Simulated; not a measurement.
# SnErAu, HSE06: a self-consistent calculation at fixed positions

Program: an electronic-structure code (development build), plane waves with its own PAW datasets. The cell matches entry 1510129 of the Crystallography Open Database, at 0.996 times its volume per atom.

## Input

Lengths are in Å, energies in eV and positions fractional. Keys for the starting density, mixing and convergence are left out.

```yaml
crystal:
  lattice:
    - [0.0, 3.298045, 3.298045]
    - [3.298045, 0.0, 3.298045]
    - [3.298045, 3.298045, 0.0]
  atoms:
    - { symbol: Sn, position: [0.0, 0.0, 0.0], spin: 0.0 }
    - { symbol: Er, position: [0.5, 0.5, 0.5], spin: 3.0 }
    - { symbol: Au, position: [0.25, 0.25, 0.25], spin: 0.0 }
kpoints:
  mp_grid: { grid: [3, 3, 3], shift: [0, 0, 0] }
magnetization:
  spin_polarized: true
scf:
  occupations: { method: fermi_dirac }
hamiltonian:
  pseudopotentials: { kind: paw }
  xc: hse06
basis:
  ecutwfc: 420
```

## Result

The hybrid ran on the mesh above. Its free energy and density were then corrected to a 5×5×5 mesh, by adding the change that a PBE run showed between the two meshes.

- Free energy: -31270.5382 eV per cell, -10423.5127 eV per atom (its zero depends on the PAW datasets)
- Valence electrons: 55
- Spin: collinear
- Total spin moment of the cell: about 3.0 μB

Electrons near each atom are the smooth valence density's integral over a sphere (radii in Å: Sn 1.40, Er 1.40, Au 1.40). The spheres may overlap, only waves up to 11 Å⁻¹ are summed, and the values aren't ionic charges. The spin moments are the program's own, from other spheres that don't overlap.

| Atom | Electrons | Spin moment, μB |
|---|---|---|
| Sn 1 | 12.33 | -0.01 |
| Er 2 | 19.82 | 3.03 |
| Au 3 | 18.11 | 0.00 |

Long-wave Fourier components of the smooth valence density, as its integral over the cell times exp(-iG·r), in electrons:

| h k l | d, Å | Re | Im |
|---|---|---|---|
| 0 0 1 | 3.808 | -6.63 | -14.0 |
| 0 1 0 | 3.808 | -6.63 | -14.0 |
| 1 0 0 | 3.808 | -6.63 | -14.0 |
| 1 1 1 | 3.808 | -6.63 | 14.0 |
| 0 1 1 | 3.298 | 11.3 | 0.00 |
| 1 0 1 | 3.298 | 11.3 | 0.00 |
| 1 1 0 | 3.298 | 11.3 | 0.00 |
| 1 2 1 | 2.332 | 26.9 | 0.00 |
| 2 1 1 | 2.332 | 26.9 | 0.00 |
| 0 1 -1 | 2.332 | 26.9 | 0.00 |
| 1 0 -1 | 2.332 | 26.9 | 0.00 |
| 1 1 2 | 2.332 | 26.9 | 0.00 |
| 1 -1 0 | 2.332 | 26.9 | 0.00 |
| 0 1 2 | 1.989 | -4.88 | 6.83 |

This state isn't known to be the ground state. A hybrid can settle in a wrong state on a partly filled d or f shell, so these values are doubtful.
